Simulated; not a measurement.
# BeC2H6, r2SCAN: a self-consistent calculation at fixed positions

Program: an electronic-structure code (development build), plane waves with its own PAW datasets. The system is an isolated atom, molecule or cluster in a periodic box.

## Input

Lengths are in Å, energies in eV and positions fractional. Keys for the starting density, mixing and convergence are left out.

```yaml
crystal:
  lattice:
    - [12.918509, 0.0, 0.0]
    - [0.0, 14.557643, 0.0]
    - [0.0, 0.0, 12.931261]
  atoms:
    - { symbol: Be, position: [0.519505029, 0.499042214, 0.496568955] }
    - { symbol: C, position: [0.474785795, 0.393399487, 0.530971994] }
    - { symbol: H, position: [0.395618195, 0.384587162, 0.523387367] }
    - { symbol: H, position: [0.503373393, 0.351073129, 0.476474099] }
    - { symbol: H, position: [0.505299279, 0.386665873, 0.604771932] }
    - { symbol: C, position: [0.552267986, 0.610761595, 0.459718844] }
    - { symbol: H, position: [0.48209436, 0.648926871, 0.43528943] }
    - { symbol: H, position: [0.589398084, 0.641695454, 0.523769967] }
    - { symbol: H, position: [0.604381805, 0.599721943, 0.395228068] }
kpoints:
  mp_grid: { grid: [1, 1, 1], shift: [0.0, 0.0, 0.0] }
magnetization:
  spin_polarized: false
scf:
  occupations: { method: gaussian, width: 0.0226 }
  lower_state_search: "off"
hamiltonian:
  pseudopotentials: { kind: paw }
  xc: r2scan
basis:
  ecutwfc: 500
```

## Result

- Free energy: -692.2383 eV per cell, -76.9154 eV per atom (its zero depends on the PAW datasets)
- Energy extrapolated to zero smearing: -692.2383 eV per cell
- Valence electrons: 16
- k-points at the start of the run: 1
- Spin: not polarised

Electrons near each atom are the smooth valence density's integral over a sphere (radii in Å: Be 1.31, C 1.06, H 0.66). The spheres may overlap, only waves up to 11 Å⁻¹ are summed, and the values aren't ionic charges.

| Atom | Electrons |
|---|---|
| Be 1 | 2.29 |
| C 2 | 4.72 |
| H 3 | 0.93 |
| H 4 | 0.98 |
| H 5 | 0.93 |
| C 6 | 4.50 |
| H 7 | 0.84 |
| H 8 | 0.91 |
| H 9 | 0.87 |

Long-wave Fourier components of the smooth valence density, as its integral over the cell times exp(-iG·r), in electrons:

| h k l | d, Å | Re | Im |
|---|---|---|---|
| 0 1 0 | 14.558 | -12.0 | 0.13 |
| 0 0 1 | 12.931 | -14.8 | -0.51 |
| 1 0 0 | 12.918 | -14.7 | 1.30 |
| 0 1 1 | 9.668 | 13.1 | 0.29 |
| 0 1 -1 | 9.668 | 9.05 | -0.39 |
| 1 1 0 | 9.662 | 8.78 | -0.88 |
| 1 -1 0 | 9.662 | 13.2 | -1.05 |
| 1 0 1 | 9.139 | 14.4 | -0.74 |
| 1 0 -1 | 9.139 | 12.9 | -1.50 |
| 1 1 1 | 7.740 | -10.6 | 0.66 |
| 1 1 -1 | 7.740 | -5.67 | 0.73 |
| 1 -1 1 | 7.740 | -11.0 | 0.53 |
| 1 -1 -1 | 7.740 | -13.5 | 1.41 |
| 0 2 0 | 7.279 | 2.74 | 0.01 |

This state isn't known to be the ground state.
